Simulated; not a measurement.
# V2Ga2Br2, PBE: a self-consistent calculation at fixed positions

Program: an electronic-structure code (development build), plane waves with its own PAW datasets. The cell is a known structure type with other elements put in, at an estimated volume. It was generated, and needn't be a real material.

## Input

Lengths are in Å, energies in eV and positions fractional. Keys for the starting density, mixing and convergence are left out.

```yaml
crystal:
  lattice:
    - [4.074766, 0.0, 0.0]
    - [0.0, 3.648399, 0.0]
    - [0.0, 0.0, 9.094013]
  atoms:
    - { symbol: V, position: [0.25, 0.25, 0.104] }
    - { symbol: V, position: [0.75, 0.75, 0.896] }
    - { symbol: Ga, position: [0.25, 0.75, 0.963] }
    - { symbol: Ga, position: [0.75, 0.25, 0.037] }
    - { symbol: Br, position: [0.25, 0.75, 0.328] }
    - { symbol: Br, position: [0.75, 0.25, 0.672] }
kpoints:
  mp_grid: { grid: [5, 5, 2], shift: [0.5, 0.5, 0.5] }
magnetization:
  spin_polarized: false
scf:
  occupations: { method: fermi_dirac }
  lower_state_search: "off"
hamiltonian:
  pseudopotentials: { kind: paw }
  xc: pbe
basis:
  ecutwfc: 420
```

## Result

- Free energy: -18952.7914 eV per cell, -3158.7986 eV per atom (its zero depends on the PAW datasets)
- Energy extrapolated to zero smearing: -18952.7430 eV per cell
- Valence electrons: 66
- k-points at the start of the run: 9
- Spin: not polarised

Electrons near each atom are the smooth valence density's integral over a sphere (radii in Å: V 1.40, Ga 1.40, Br 1.40). The spheres may overlap, only waves up to 11 Å⁻¹ are summed, and the values aren't ionic charges.

| Atom | Electrons |
|---|---|
| V 1 | 12.83 |
| V 2 | 12.83 |
| Ga 3 | 13.17 |
| Ga 4 | 13.17 |
| Br 5 | 5.99 |
| Br 6 | 5.99 |

Long-wave Fourier components of the smooth valence density, as its integral over the cell times exp(-iG·r), in electrons:

| h k l | d, Å | Re | Im |
|---|---|---|---|
| 0 0 1 | 9.094 | 37.5 | 0.00 |
| 0 0 2 | 4.547 | 19.8 | 0.00 |
| 1 0 1 | 3.719 | -13.7 | 0.00 |
| 1 0 -1 | 3.719 | 13.7 | 0.00 |
| 0 1 1 | 3.386 | -9.18 | 0.00 |
| 0 1 -1 | 3.386 | 9.18 | 0.00 |
| 1 0 2 | 3.035 | -3.28 | 0.00 |
| 1 0 -2 | 3.035 | 3.28 | 0.00 |
| 0 0 3 | 3.031 | 13.8 | 0.00 |
| 0 1 2 | 2.846 | -27.6 | 0.00 |
| 0 1 -2 | 2.846 | 27.6 | 0.00 |
| 1 1 0 | 2.718 | 6.27 | 0.00 |
| 1 -1 0 | 2.718 | -6.27 | 0.00 |
| 1 1 1 | 2.604 | 2.45 | 0.00 |

This state isn't known to be the ground state.
